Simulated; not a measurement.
# Rb2O6N2, PBE: a self-consistent calculation at fixed positions

Program: an electronic-structure code (development build), plane waves with its own PAW datasets. The cell is strained, with displaced atoms. It was generated, and needn't be a real material.

## Input

Lengths are in Å, energies in eV and positions fractional. Keys for the starting density, mixing and convergence are left out.

```yaml
crystal:
  lattice:
    - [5.668061, -0.110458, -0.040606]
    - [-0.100985, 5.186, -0.042775]
    - [-0.034379, -0.039613, 4.706571]
  atoms:
    - { symbol: Rb, position: [0.002027, 0.510968, 0.598825] }
    - { symbol: Rb, position: [0.50116, 0.979971, 0.400197] }
    - { symbol: O, position: [0.00045, 0.999143, 0.259819] }
    - { symbol: O, position: [0.508725, 0.495614, 0.739956] }
    - { symbol: O, position: [0.195433, 0.014252, 0.863211] }
    - { symbol: O, position: [0.813062, 0.997166, 0.881248] }
    - { symbol: O, position: [0.689965, 0.495323, 0.116348] }
    - { symbol: O, position: [0.30399, 0.5072, 0.137044] }
    - { symbol: "N", position: [0.01359, 0.9877, 0.995491] }
    - { symbol: "N", position: [0.502814, 0.495404, 0.997816] }
kpoints:
  mp_grid: { grid: [3, 4, 4], shift: [0.5, 0.5, 0.0] }
magnetization:
  spin_polarized: false
scf:
  occupations: { method: fermi_dirac }
  lower_state_search: "off"
hamiltonian:
  pseudopotentials: { kind: paw }
  xc: pbe
basis:
  ecutwfc: 420
```

## Result

- Free energy: -10701.3111 eV per cell, -1070.1311 eV per atom (its zero depends on the PAW datasets)
- Energy extrapolated to zero smearing: -10701.3111 eV per cell
- Valence electrons: 64
- k-points at the start of the run: 24
- Spin: not polarised

Electrons near each atom are the smooth valence density's integral over a sphere (radii in Å: Rb 1.40, O 0.95, N 1.02). The spheres may overlap, only waves up to 11 Å⁻¹ are summed, and the values aren't ionic charges.

| Atom | Electrons |
|---|---|
| Rb 1 | 7.49 |
| Rb 2 | 7.49 |
| O 3 | 6.01 |
| O 4 | 6.09 |
| O 5 | 6.06 |
| O 6 | 6.00 |
| O 7 | 6.14 |
| O 8 | 5.87 |
| N 9 | 6.92 |
| N 10 | 6.95 |

Long-wave Fourier components of the smooth valence density, as the integral over the cell of the density times exp(-iG·r), in electrons:

| h k l | d, Å | Re | Im |
|---|---|---|---|
| 1 0 0 | 5.664 | 0.12 | -0.22 |
| 0 1 0 | 5.183 | -0.06 | 1.07 |
| 0 0 1 | 4.706 | 11.6 | 0.15 |
| 1 -1 0 | 3.900 | 13.5 | -0.59 |
| 1 1 0 | 3.751 | 13.2 | -0.41 |
| 1 0 -1 | 3.647 | 0.33 | -0.82 |
| 1 0 1 | 3.593 | -0.25 | 1.73 |
| 0 1 -1 | 3.514 | -0.69 | 0.84 |
| 0 1 1 | 3.455 | 0.63 | -2.37 |
| 1 -1 1 | 3.007 | 17.8 | -0.07 |
| 1 -1 -1 | 2.999 | 14.8 | -1.53 |
| 1 1 -1 | 2.966 | 15.5 | 0.37 |
| 1 1 1 | 2.902 | 16.1 | -0.33 |
| 2 0 0 | 2.832 | 8.64 | -1.07 |

This state isn't known to be the ground state.
